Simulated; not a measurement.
# TlS2Cr, CAM-B3LYP: a self-consistent calculation at fixed positions

Program: an electronic-structure code (development build), plane waves with its own PAW datasets. The cell is a known structure type with other elements put in, then strained and with its atoms displaced. It was generated, and needn't be a real material.

## Input

Lengths are in Å, energies in eV and positions fractional. Keys for the starting density, mixing and convergence are left out.

```yaml
crystal:
  lattice:
    - [1.850488, 3.136595, -0.067463]
    - [-1.880908, 3.154158, -0.059867]
    - [-0.00476, -2.241121, 7.346499]
  atoms:
    - { symbol: Tl, position: [0.969411, 0.944564, 0.982425], spin: 0.0 }
    - { symbol: S, position: [0.151775, 0.118843, 0.419345], spin: 0.0 }
    - { symbol: S, position: [0.252062, 0.255724, 0.79576], spin: 0.0 }
    - { symbol: Cr, position: [0.863198, 0.832331, 0.55632], spin: 3.0 }
kpoints:
  mp_grid: { grid: [6, 6, 3], shift: [0, 0, 0] }
magnetization:
  spin_polarized: true
scf:
  occupations: { method: fermi_dirac }
hamiltonian:
  pseudopotentials: { kind: paw }
  xc: cam_b3lyp
basis:
  ecutwfc: 420
```

## Result

- Free energy: -16674.8651 eV per cell, -4168.7163 eV per atom (its zero depends on the PAW datasets)
- Energy extrapolated to zero smearing: -16674.8650 eV per cell
- Valence electrons: 39
- k-points at the start of the run: 56
- Spin: collinear
- Total spin moment of the cell: about 3.0 μB

Electrons near each atom are the smooth valence density's integral over a sphere (radii in Å: Tl 1.40, S 1.32, Cr 1.40). The spheres may overlap, only waves up to 11 Å⁻¹ are summed, and the values aren't ionic charges. The spin moments are the program's own, from other spheres that don't overlap.

| Atom | Electrons | Spin moment, μB |
|---|---|---|
| Tl 1 | 11.48 | -0.03 |
| S 2 | 5.47 | -0.24 |
| S 3 | 5.57 | -0.14 |
| Cr 4 | 13.20 | 3.09 |

Long-wave Fourier components of the smooth valence density, as its integral over the cell times exp(-iG·r), in electrons:

| h k l | d, Å | Re | Im |
|---|---|---|---|
| 0 0 1 | 7.300 | -3.74 | 8.11 |
| 0 0 2 | 3.650 | 14.9 | -0.14 |
| 0 1 0 | 3.180 | 13.8 | 5.94 |
| 1 0 0 | 3.151 | 15.1 | 3.39 |
| 1 1 -1 | 3.129 | 13.8 | 0.76 |
| 0 1 -1 | 3.105 | 1.77 | -5.74 |
| 1 0 -1 | 3.087 | 0.77 | -6.29 |
| 1 1 0 | 2.990 | -0.19 | 9.81 |
| 1 1 -2 | 2.774 | -1.75 | 6.68 |
| 0 1 1 | 2.757 | -1.10 | -3.16 |
| 1 0 1 | 2.731 | -1.55 | -2.15 |
| 0 1 -2 | 2.616 | 2.88 | 8.91 |
| 1 0 -2 | 2.611 | 4.11 | 8.22 |
| 1 1 1 | 2.507 | 3.13 | -4.92 |

This state isn't known to be the ground state. A hybrid can settle in a wrong state on a partly filled d or f shell, so these values are doubtful.
